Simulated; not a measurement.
# LaRbO2, r2SCAN: a self-consistent calculation at fixed positions

Program: an electronic-structure code (development build), plane waves with its own PAW datasets. The cell is strained, with displaced atoms. It was generated, and needn't be a real material.

## Input

Lengths are in Å, energies in eV and positions fractional. Keys for the starting density, mixing and convergence are left out.

```yaml
crystal:
  lattice:
    - [3.589045, -0.014499, -0.006648]
    - [-1.807079, 3.167043, 0.040332]
    - [-0.00327, -2.031703, 6.483785]
  atoms:
    - { symbol: La, position: [0.458702, 0.979271, 0.498645] }
    - { symbol: Rb, position: [0.009582, 0.002288, 0.987015] }
    - { symbol: O, position: [0.220574, 0.445865, 0.6567] }
    - { symbol: O, position: [0.810541, 0.528109, 0.33939] }
kpoints:
  mp_grid: { grid: [6, 6, 3], shift: [0.0, 0.5, 0.0] }
magnetization:
  spin_polarized: false
scf:
  occupations: { method: fermi_dirac, width: 0.1187 }
  lower_state_search: "off"
hamiltonian:
  pseudopotentials: { kind: paw }
  xc: r2scan
basis:
  ecutwfc: 500
```

## Result

- Free energy: -10685.0574 eV per cell, -2671.2643 eV per atom (its zero depends on the PAW datasets)
- Energy extrapolated to zero smearing: -10685.0574 eV per cell
- Valence electrons: 32
- k-points at the start of the run: 54
- Spin: not polarised

Electrons near each atom are the smooth valence density's integral over a sphere (radii in Å: La 1.40, Rb 1.40, O 0.95). The spheres may overlap, only waves up to 11 Å⁻¹ are summed, and the values aren't ionic charges.

| Atom | Electrons |
|---|---|
| La 1 | 8.58 |
| Rb 2 | 7.50 |
| O 3 | 5.75 |
| O 4 | 5.75 |

Long-wave Fourier components of the smooth valence density, as the integral over the cell of the density times exp(-iG·r), in electrons:

| h k l | d, Å | Re | Im |
|---|---|---|---|
| 0 0 1 | 6.507 | -7.70 | 0.45 |
| 0 0 2 | 3.254 | 5.09 | 0.71 |
| 0 1 -1 | 3.107 | 2.98 | -0.73 |
| 1 -1 0 | 3.099 | -0.16 | -0.71 |
| 1 0 0 | 3.075 | 2.80 | -1.61 |
| 0 1 0 | 3.026 | -0.64 | -0.26 |
| 1 -1 1 | 2.969 | 0.60 | 1.96 |
| 1 0 -1 | 2.956 | -0.80 | 1.38 |
| 1 -1 -1 | 2.653 | 13.9 | -1.44 |
| 1 0 1 | 2.633 | 12.1 | 0.43 |
| 0 1 -2 | 2.624 | 11.9 | 0.06 |
| 0 1 1 | 2.484 | 6.07 | 0.36 |
| 1 -1 2 | 2.426 | 7.29 | -1.13 |
| 1 0 -2 | 2.423 | 6.08 | -1.99 |

This state isn't known to be the ground state.
